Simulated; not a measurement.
# Ag4Cd4, a composed functional: a self-consistent calculation at fixed positions

Program: an electronic-structure code (development build), plane waves with its own PAW datasets. The cell is strained, with displaced atoms. It was generated, and needn't be a real material.

## Input

Lengths are in Å, energies in eV and positions fractional. Keys for the starting density, mixing and convergence are left out.

```yaml
crystal:
  lattice:
    - [6.663582, 3.313683, -0.051126]
    - [-0.060261, 6.747889, -0.00729]
    - [-0.02374, -0.003645, 3.360253]
  atoms:
    - { symbol: Ag, position: [0.987614, 0.010779, 0.993045] }
    - { symbol: Ag, position: [0.985877, 0.503946, 0.999891] }
    - { symbol: Ag, position: [0.506871, 0.260265, 0.988336] }
    - { symbol: Ag, position: [0.49992, 0.750837, 0.00731] }
    - { symbol: Cd, position: [0.249514, 0.128091, 0.498831] }
    - { symbol: Cd, position: [0.249891, 0.623537, 0.515053] }
    - { symbol: Cd, position: [0.749257, 0.374944, 0.499987] }
    - { symbol: Cd, position: [0.759022, 0.859583, 0.49603] }
kpoints:
  mp_grid: { grid: [2, 2, 3], shift: [0, 0, 0] }
magnetization:
  spin_polarized: false
scf:
  occupations: { method: fermi_dirac }
hamiltonian:
  pseudopotentials: { kind: paw }
  xc:
    exchange: pbe
    correlation: pbe
    exx: { coeff: 0.155, omega: 0.203 }
basis:
  ecutwfc: 420
```

## Result

The hybrid ran on the mesh above. Its free energy and density were then corrected to a 3×3×5 mesh, by adding the change that a PBE run showed between the two meshes.

- Free energy: -63397.6940 eV per cell, -7924.7117 eV per atom (its zero depends on the PAW datasets)
- Valence electrons: 156
- k-points at the start of the run: 8
- Spin: not polarised

Electrons near each atom are the smooth valence density's integral over a sphere (radii in Å: Ag 1.40, Cd 1.40). The spheres may overlap, only waves up to 11 Å⁻¹ are summed, and the values aren't ionic charges.

| Atom | Electrons |
|---|---|
| Ag 1 | 18.08 |
| Ag 2 | 18.11 |
| Ag 3 | 18.08 |
| Ag 4 | 18.08 |
| Cd 5 | 18.73 |
| Cd 6 | 18.74 |
| Cd 7 | 18.81 |
| Cd 8 | 18.78 |

Long-wave Fourier components of the smooth valence density, as its integral over the cell times exp(-iG·r), in electrons:

| h k l | d, Å | Re | Im |
|---|---|---|---|
| 1 0 0 | 6.692 | 0.91 | 3.60 |
| 0 1 0 | 6.069 | -2.68 | 0.10 |
| 1 1 0 | 5.982 | 1.02 | -1.13 |
| 1 -1 0 | 3.753 | 2.08 | -1.03 |
| 2 1 0 | 3.691 | -2.01 | -0.22 |
| 1 2 0 | 3.373 | -3.29 | -4.56 |
| 0 0 1 | 3.360 | -3.20 | 1.88 |
| 2 0 0 | 3.346 | -3.54 | 4.75 |
| 0 2 0 | 3.034 | -2.93 | -0.81 |
| 1 0 -1 | 3.020 | -2.23 | 2.43 |
| 2 2 0 | 2.991 | 1.58 | 4.73 |
| 1 0 1 | 2.986 | 0.63 | 2.80 |
| 0 1 1 | 2.945 | 1.24 | -1.74 |
| 1 1 -1 | 2.940 | 4.13 | -2.46 |

This state isn't known to be the ground state.
